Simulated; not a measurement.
# Al2O2Cl2, PBE: a self-consistent calculation at fixed positions

Program: an electronic-structure code (development build), plane waves with its own PAW datasets. The cell is strained, with displaced atoms. It was generated, and needn't be a real material.

## Input

Lengths are in Å, energies in eV and positions fractional. Keys for the starting density, mixing and convergence are left out.

```yaml
crystal:
  lattice:
    - [3.565506, 0.066054, -0.020718]
    - [0.065871, 3.642353, -0.045182]
    - [-0.043897, -0.095996, 7.691206]
  atoms:
    - { symbol: Al, position: [0.034098, 0.462011, 0.081065] }
    - { symbol: Al, position: [0.510359, 0.989687, 0.921966] }
    - { symbol: O, position: [0.010392, 0.019919, 0.945884] }
    - { symbol: O, position: [0.490759, 0.513044, 0.070141] }
    - { symbol: Cl, position: [0.997948, 0.959503, 0.292413] }
    - { symbol: Cl, position: [0.515973, 0.51097, 0.697674] }
kpoints:
  mp_grid: { grid: [5, 5, 3], shift: [0.5, 0.0, 0.5] }
magnetization:
  spin_polarized: false
scf:
  occupations: { method: fermi_dirac }
  lower_state_search: "off"
hamiltonian:
  pseudopotentials: { kind: paw }
  xc: pbe
basis:
  ecutwfc: 420
```

## Result

- Free energy: -4375.9850 eV per cell, -729.3308 eV per atom (its zero depends on the PAW datasets)
- Energy extrapolated to zero smearing: -4375.9850 eV per cell
- Valence electrons: 32
- k-points at the start of the run: 38
- Spin: not polarised

Electrons near each atom are the smooth valence density's integral over a sphere (radii in Å: Al 1.40, O 0.95, Cl 1.28). The spheres may overlap, only waves up to 11 Å⁻¹ are summed, and the values aren't ionic charges.

| Atom | Electrons |
|---|---|
| Al 1 | 3.62 |
| Al 2 | 3.13 |
| O 3 | 5.90 |
| O 4 | 5.88 |
| Cl 5 | 6.27 |
| Cl 6 | 6.22 |

Long-wave Fourier components of the smooth valence density, as its integral over the cell times exp(-iG·r), in electrons:

| h k l | d, Å | Re | Im |
|---|---|---|---|
| 0 0 1 | 7.689 | 10.7 | -0.71 |
| 0 0 2 | 3.845 | 0.42 | -1.23 |
| 0 1 0 | 3.640 | -0.13 | 1.08 |
| 1 0 0 | 3.564 | 0.03 | -0.28 |
| 0 1 -1 | 3.321 | -0.57 | 2.73 |
| 0 1 1 | 3.259 | 1.41 | -3.99 |
| 1 0 -1 | 3.247 | 0.80 | 3.54 |
| 1 0 1 | 3.220 | -0.04 | -5.03 |
| 0 1 -2 | 2.676 | 0.15 | -10.4 |
| 1 0 -2 | 2.628 | 0.30 | -9.05 |
| 0 1 2 | 2.611 | 0.76 | 8.03 |
| 1 0 2 | 2.599 | 0.42 | 7.61 |
| 1 1 0 | 2.594 | 13.3 | -0.62 |
| 0 0 3 | 2.563 | 7.17 | -0.11 |

This state isn't known to be the ground state.
